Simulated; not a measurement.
# O8V4, r2SCAN: a self-consistent calculation at fixed positions

Program: an electronic-structure code (development build), plane waves with its own PAW datasets. The cell matches entry 1521122 of the Crystallography Open Database, at 1.000 times its volume per atom.

## Input

Lengths are in Å, energies in eV and positions fractional. Keys for the starting density, mixing and convergence are left out.

```yaml
crystal:
  lattice:
    - [4.5415, 2.8815, 0.0]
    - [4.5415, -2.8815, 0.0]
    - [0.02373, 0.0, -4.53194]
  atoms:
    - { symbol: O, position: [0.122, 0.122, 0.221] }
    - { symbol: O, position: [0.878, 0.878, 0.779] }
    - { symbol: V, position: [0.265, 0.735, 0.0] }
    - { symbol: V, position: [0.735, 0.265, 0.0] }
    - { symbol: V, position: [0.24, 0.24, 0.493] }
    - { symbol: V, position: [0.76, 0.76, 0.507] }
    - { symbol: O, position: [0.371, 0.901, 0.693] }
    - { symbol: O, position: [0.099, 0.629, 0.307] }
    - { symbol: O, position: [0.629, 0.099, 0.307] }
    - { symbol: O, position: [0.901, 0.371, 0.693] }
    - { symbol: O, position: [0.608, 0.608, 0.202] }
    - { symbol: O, position: [0.392, 0.392, 0.798] }
kpoints:
  mp_grid: { grid: [4, 4, 4], shift: [0.0, 0.0, 0.5] }
magnetization:
  spin_polarized: false
scf:
  occupations: { method: fermi_dirac, width: 0.0125 }
  lower_state_search: "off"
hamiltonian:
  pseudopotentials: { kind: paw }
  xc: r2scan
basis:
  ecutwfc: 500
```

## Result

- Free energy: -16225.7570 eV per cell, -1352.1464 eV per atom (its zero depends on the PAW datasets)
- Energy extrapolated to zero smearing: -16225.7550 eV per cell
- Valence electrons: 100
- k-points at the start of the run: 20
- Spin: not polarised

Electrons near each atom are the smooth valence density's integral over a sphere (radii in Å: O 0.95, V 1.40). The spheres may overlap, only waves up to 11 Å⁻¹ are summed, and the values aren't ionic charges.

| Atom | Electrons |
|---|---|
| O 1 | 5.83 |
| O 2 | 5.83 |
| V 3 | 13.21 |
| V 4 | 13.21 |
| V 5 | 13.93 |
| V 6 | 13.93 |
| O 7 | 5.78 |
| O 8 | 5.78 |
| O 9 | 5.78 |
| O 10 | 5.78 |
| O 11 | 5.78 |
| O 12 | 5.78 |

Long-wave Fourier components of the smooth valence density, as its integral over the cell times exp(-iG·r), in electrons:

| h k l | d, Å | Re | Im |
|---|---|---|---|
| 1 1 0 | 4.541 | -0.09 | 0.00 |
| 0 0 1 | 4.532 | -2.35 | 0.00 |
| 0 1 1 | 3.321 | -4.46 | 0.00 |
| 1 0 1 | 3.321 | -4.46 | 0.00 |
| 0 1 -1 | 3.312 | -3.93 | 0.00 |
| 1 0 -1 | 3.312 | -3.93 | 0.00 |
| 1 1 1 | 3.216 | 34.7 | 0.00 |
| 1 1 -1 | 3.200 | 35.9 | 0.00 |
| 1 -1 0 | 2.881 | 0.56 | 0.00 |
| 1 2 0 | 2.680 | -7.48 | 0.00 |
| 2 1 0 | 2.680 | -7.48 | 0.00 |
| 0 2 0 | 2.433 | -23.4 | 0.00 |
| 2 0 0 | 2.433 | -23.4 | 0.00 |
| 1 -1 1 | 2.432 | -18.6 | 0.00 |

This state isn't known to be the ground state.
